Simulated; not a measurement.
# MgPt2Be2, r2SCANh: a self-consistent calculation at fixed positions

Program: an electronic-structure code (development build), plane waves with its own PAW datasets. The cell is a known structure type with other elements put in, at an estimated volume. It was generated, and needn't be a real material.

## Input

Lengths are in Å, energies in eV and positions fractional. Keys for the starting density, mixing and convergence are left out.

```yaml
crystal:
  lattice:
    - [1.623824, 2.81254, 0.0]
    - [-1.623824, 2.81254, 0.0]
    - [0.0, 0.0, 5.591321]
  atoms:
    - { symbol: Mg, position: [0.0, 0.0, 0.0] }
    - { symbol: Pt, position: [0.33333, 0.33334, 0.2759] }
    - { symbol: Pt, position: [0.66667, 0.66666, 0.7241] }
    - { symbol: Be, position: [0.33333, 0.33334, 0.622] }
    - { symbol: Be, position: [0.66667, 0.66666, 0.378] }
kpoints:
  mp_grid: { grid: [4, 4, 2], shift: [0, 0, 0] }
magnetization:
  spin_polarized: false
scf:
  occupations: { method: fermi_dirac, width: 0.0216 }
hamiltonian:
  pseudopotentials: { kind: paw }
  xc: r2scanh
basis:
  ecutwfc: 500
```

## Result

The hybrid ran on the mesh above. Its free energy and density were then corrected to a 6×6×3 mesh, by adding the change that an r2SCAN run showed between the two meshes.

- Free energy: -27180.1871 eV per cell, -5436.0374 eV per atom (its zero depends on the PAW datasets)
- Valence electrons: 50
- k-points at the start of the run: 8
- Spin: not polarised

Electrons near each atom are the smooth valence density's integral over a sphere (radii in Å: Mg 1.40, Pt 1.40, Be 1.31). The spheres may overlap, only waves up to 11 Å⁻¹ are summed, and the values aren't ionic charges.

| Atom | Electrons |
|---|---|
| Mg 1 | 10.08 |
| Pt 2 | 17.95 |
| Pt 3 | 17.95 |
| Be 4 | 4.96 |
| Be 5 | 4.96 |

Long-wave Fourier components of the smooth valence density, as its integral over the cell times exp(-iG·r), in electrons:

| h k l | d, Å | Re | Im |
|---|---|---|---|
| 0 0 1 | 5.591 | 1.68 | 0.00 |
| 0 1 0 | 2.812 | -3.94 | 0.00 |
| 1 0 0 | 2.812 | -3.94 | 0.00 |
| 1 1 0 | 2.812 | -3.94 | 0.00 |
| 0 0 2 | 2.796 | -12.4 | 0.00 |
| 0 1 1 | 2.513 | -6.66 | 0.00 |
| 0 1 -1 | 2.513 | 23.2 | 0.00 |
| 1 0 1 | 2.513 | -6.66 | 0.00 |
| 1 0 -1 | 2.513 | 23.2 | 0.00 |
| 1 1 1 | 2.513 | 23.2 | 0.00 |
| 1 1 -1 | 2.513 | -6.66 | 0.00 |
| 0 1 2 | 1.983 | 15.1 | 0.00 |
| 0 1 -2 | 1.983 | 8.28 | 0.00 |
| 1 0 2 | 1.983 | 15.1 | 0.00 |

This state isn't known to be the ground state.
